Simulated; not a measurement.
# PdCoO2, PBE +U: a self-consistent calculation at fixed positions

Program: an electronic-structure code (development build), plane waves with its own PAW datasets. The cell is strained, with displaced atoms. It was generated, and needn't be a real material.

## Input

Lengths are in Å, energies in eV and positions fractional. Keys for the starting density, mixing and convergence are left out.

```yaml
crystal:
  lattice:
    - [1.436111, 2.529836, -0.013269]
    - [-1.457763, 2.542337, -0.013662]
    - [0.00804, -1.723297, 5.971456]
  atoms:
    - { symbol: Pd, position: [0.916163, 0.054573, 0.954633] }
    - { symbol: Co, position: [0.494064, 0.576684, 0.486447] }
    - { symbol: O, position: [0.141586, 0.188583, 0.328542] }
    - { symbol: O, position: [0.993903, 0.871063, 0.631998] }
kpoints:
  mp_grid: { grid: [7, 7, 3], shift: [0.5, 0.5, 0.5] }
magnetization:
  spin_polarized: true
scf:
  occupations: { method: fermi_dirac }
hamiltonian:
  pseudopotentials: { kind: paw }
  xc: pbe
  hubbard:
    projectors: all-electron-ortho-atomic
    sites:
      - { species: Co, l: d, u_eff: 5.93 }
      - { species: Pd, l: d, u_eff: 2.12 }
basis:
  ecutwfc: 420
```

## Result

- Free energy: -13226.8792 eV per cell, -3306.7198 eV per atom (its zero depends on the PAW datasets)
- Energy extrapolated to zero smearing: -13226.8691 eV per cell
- Valence electrons: 47
- k-points at the start of the run: 74
- Spin: collinear, with every site's spin moment under 0.01 μB

Electrons near each atom are the smooth valence density's integral over a sphere (radii in Å: Pd 1.40, Co 1.39, O 0.95). The spheres may overlap, only waves up to 11 Å⁻¹ are summed, and the values aren't ionic charges.

| Atom | Electrons |
|---|---|
| Pd 1 | 17.22 |
| Co 2 | 18.25 |
| O 3 | 5.67 |
| O 4 | 5.87 |

Long-wave Fourier components of the smooth valence density, as its integral over the cell times exp(-iG·r), in electrons:

| h k l | d, Å | Re | Im |
|---|---|---|---|
| 0 0 1 | 5.962 | -6.51 | 2.34 |
| 0 0 2 | 2.981 | 19.2 | 7.69 |
| 1 1 -1 | 2.515 | 4.29 | 0.82 |
| 0 1 0 | 2.496 | 3.33 | 1.17 |
| 1 0 0 | 2.478 | 3.40 | 1.62 |
| 1 1 0 | 2.433 | 20.0 | -3.50 |
| 0 1 -1 | 2.432 | 19.6 | -12.4 |
| 1 0 -1 | 2.415 | 19.2 | 2.27 |
| 1 1 -2 | 2.216 | 12.1 | -4.18 |
| 0 1 1 | 2.192 | 11.2 | -4.04 |
| 1 0 1 | 2.180 | 10.3 | 9.10 |
| 0 1 -2 | 2.067 | -8.57 | 2.36 |
| 1 1 1 | 2.058 | -7.07 | 9.50 |
| 1 0 -2 | 2.057 | -5.33 | 3.76 |

This state isn't known to be the ground state.
